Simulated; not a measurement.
# LiGaGe, a composed functional: a self-consistent calculation at fixed positions

Program: an electronic-structure code (development build), plane waves with its own PAW datasets. The cell is a known structure type with other elements put in, at an estimated volume. It was generated, and needn't be a real material.

## Input

Lengths are in Å, energies in eV and positions fractional. Keys for the starting density, mixing and convergence are left out.

```yaml
crystal:
  lattice:
    - [0.0, 3.022757, 3.022757]
    - [3.022757, 0.0, 3.022757]
    - [3.022757, 3.022757, 0.0]
  atoms:
    - { symbol: Li, position: [0.5, 0.5, 0.5] }
    - { symbol: Ga, position: [0.0, 0.0, 0.0] }
    - { symbol: Ge, position: [0.25, 0.25, 0.25] }
kpoints:
  mp_grid: { grid: [5, 5, 5], shift: [0.0, 0.0, 0.0] }
magnetization:
  spin_polarized: false
scf:
  occupations: { method: fermi_dirac }
  lower_state_search: "off"
hamiltonian:
  pseudopotentials: { kind: paw }
  xc: { exchange: { rpbe: 0.48, slater: 0.52 }, correlation: lda }
basis:
  ecutwfc: 420
```

## Result

- Free energy: -8241.8332 eV per cell, -2747.2777 eV per atom (its zero depends on the PAW datasets)
- Energy extrapolated to zero smearing: -8241.8277 eV per cell
- Valence electrons: 30
- k-points at the start of the run: 10
- Spin: not polarised

Electrons near each atom are the smooth valence density's integral over a sphere (radii in Å: Li 1.40, Ga 1.40, Ge 1.40). The spheres may overlap, only waves up to 11 Å⁻¹ are summed, and the values aren't ionic charges.

| Atom | Electrons |
|---|---|
| Li 1 | 2.80 |
| Ga 2 | 12.07 |
| Ge 3 | 13.13 |

Long-wave Fourier components of the smooth valence density, as the integral over the cell of the density times exp(-iG·r), in electrons:

| h k l | d, Å | Re | Im |
|---|---|---|---|
| 1 1 1 | 3.490 | 7.83 | 10.6 |
| 0 0 1 | 3.490 | 7.83 | -10.6 |
| 0 1 0 | 3.490 | 7.83 | -10.6 |
| 1 0 0 | 3.490 | 7.83 | -10.6 |
| 0 1 1 | 3.023 | 1.20 | 0.00 |
| 1 0 1 | 3.023 | 1.20 | 0.00 |
| 1 1 0 | 3.023 | 1.20 | 0.00 |
| 1 1 2 | 2.137 | 16.5 | 0.00 |
| 1 2 1 | 2.137 | 16.5 | 0.00 |
| 1 -1 0 | 2.137 | 16.5 | 0.00 |
| 2 1 1 | 2.137 | 16.5 | 0.00 |
| 0 1 -1 | 2.137 | 16.5 | 0.00 |
| 1 0 -1 | 2.137 | 16.5 | 0.00 |
| 1 2 0 | 1.823 | 4.98 | 6.67 |

This state isn't known to be the ground state.
